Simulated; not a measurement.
# V2Cl6, LDA with spin-orbit coupling: a self-consistent calculation at fixed positions

Program: an electronic-structure code (development build), plane waves with its own PAW datasets. The cell is strained, with displaced atoms. It was generated, and needn't be a real material.

## Input

Lengths are in Å, energies in eV and positions fractional. Keys for the starting density, mixing and convergence are left out.

```yaml
crystal:
  lattice:
    - [3.087184, 5.37849, -0.045874]
    - [-2.891486, 5.265504, -0.077656]
    - [-2.926164, 1.648935, 5.706974]
  atoms:
    - { symbol: V, position: [0.331557, 0.328349, 0.997378], spin: 2, spin_axis: [-0.44188, 0.24901, 0.86182] }
    - { symbol: V, position: [0.642784, 0.69933, 0.990906], spin: 2, spin_axis: [-0.44188, 0.24901, 0.86182] }
    - { symbol: Cl, position: [0.091989, 0.171404, 0.221068] }
    - { symbol: Cl, position: [0.746679, 0.836456, 0.245518] }
    - { symbol: Cl, position: [0.390848, 0.50714, 0.237238] }
    - { symbol: Cl, position: [0.932595, 0.823731, 0.747298] }
    - { symbol: Cl, position: [0.264395, 0.130065, 0.763315] }
    - { symbol: Cl, position: [0.594014, 0.497561, 0.771131] }
kpoints:
  mp_grid: { grid: [4, 4, 3], shift: [0.0, 0.0, 0.0] }
magnetization:
  noncollinear: true
  spin_orbit: true
scf:
  occupations: { method: fermi_dirac }
hamiltonian:
  pseudopotentials: { kind: paw_fr }
  xc: lda
basis:
  ecutwfc: 420
```

## Result

- Free energy: -11994.2290 eV per cell, -1499.2786 eV per atom (its zero depends on the PAW datasets)
- Energy extrapolated to zero smearing: -11994.1299 eV per cell
- Valence electrons: 68
- k-points at the start of the run: 48
- Spin: spinor wavefunctions
- Total spin moment of the cell: about (1.3, 1.4, 3.5) μB

Electrons near each atom are the smooth valence density's integral over a sphere (radii in Å: V 1.40, Cl 1.28). The spheres may overlap, only waves up to 11 Å⁻¹ are summed, and the values aren't ionic charges. The spin moments are the program's own, under a smooth weight round each atom that overlaps its neighbours', so an atom can show some of a neighbour's spin and they needn't add up to the total.

| Atom | Electrons | Spin moment (x, y, z), μB |
|---|---|---|
| V 1 | 12.05 | 0.56, 0.61, 1.46 |
| V 2 | 12.11 | 0.56, 0.61, 1.45 |
| Cl 3 | 6.16 | 0.01, 0.01, 0.02 |
| Cl 4 | 6.17 | 0.01, 0.01, 0.03 |
| Cl 5 | 6.15 | 0.00, 0.00, 0.01 |
| Cl 6 | 6.14 | 0.00, 0.00, 0.01 |
| Cl 7 | 6.24 | 0.02, 0.02, 0.05 |
| Cl 8 | 6.18 | 0.01, 0.01, 0.01 |

Long-wave Fourier components of the smooth valence density, as the integral over the cell of the density times exp(-iG·r), in electrons:

| h k l | d, Å | Re | Im |
|---|---|---|---|
| 0 0 1 | 5.742 | 25.0 | 0.83 |
| 1 1 0 | 5.116 | -11.9 | -0.25 |
| 1 0 0 | 5.059 | -11.7 | -2.10 |
| 0 1 1 | 4.887 | -9.72 | 0.10 |
| 1 0 -1 | 4.514 | -10.5 | -1.04 |
| 1 1 1 | 4.478 | -8.95 | -0.41 |
| 0 1 0 | 4.448 | -7.32 | 1.59 |
| 1 1 -1 | 3.386 | -10.7 | -1.59 |
| 1 0 1 | 3.338 | -10.8 | -1.90 |
| 0 1 2 | 3.264 | -8.33 | -1.61 |
| 2 1 0 | 3.100 | 7.26 | 1.49 |
| 1 2 1 | 3.000 | 5.76 | -1.46 |
| 1 -1 -1 | 2.988 | 5.01 | 2.98 |
| 1 0 -2 | 2.890 | -7.76 | 1.95 |

This state isn't known to be the ground state.
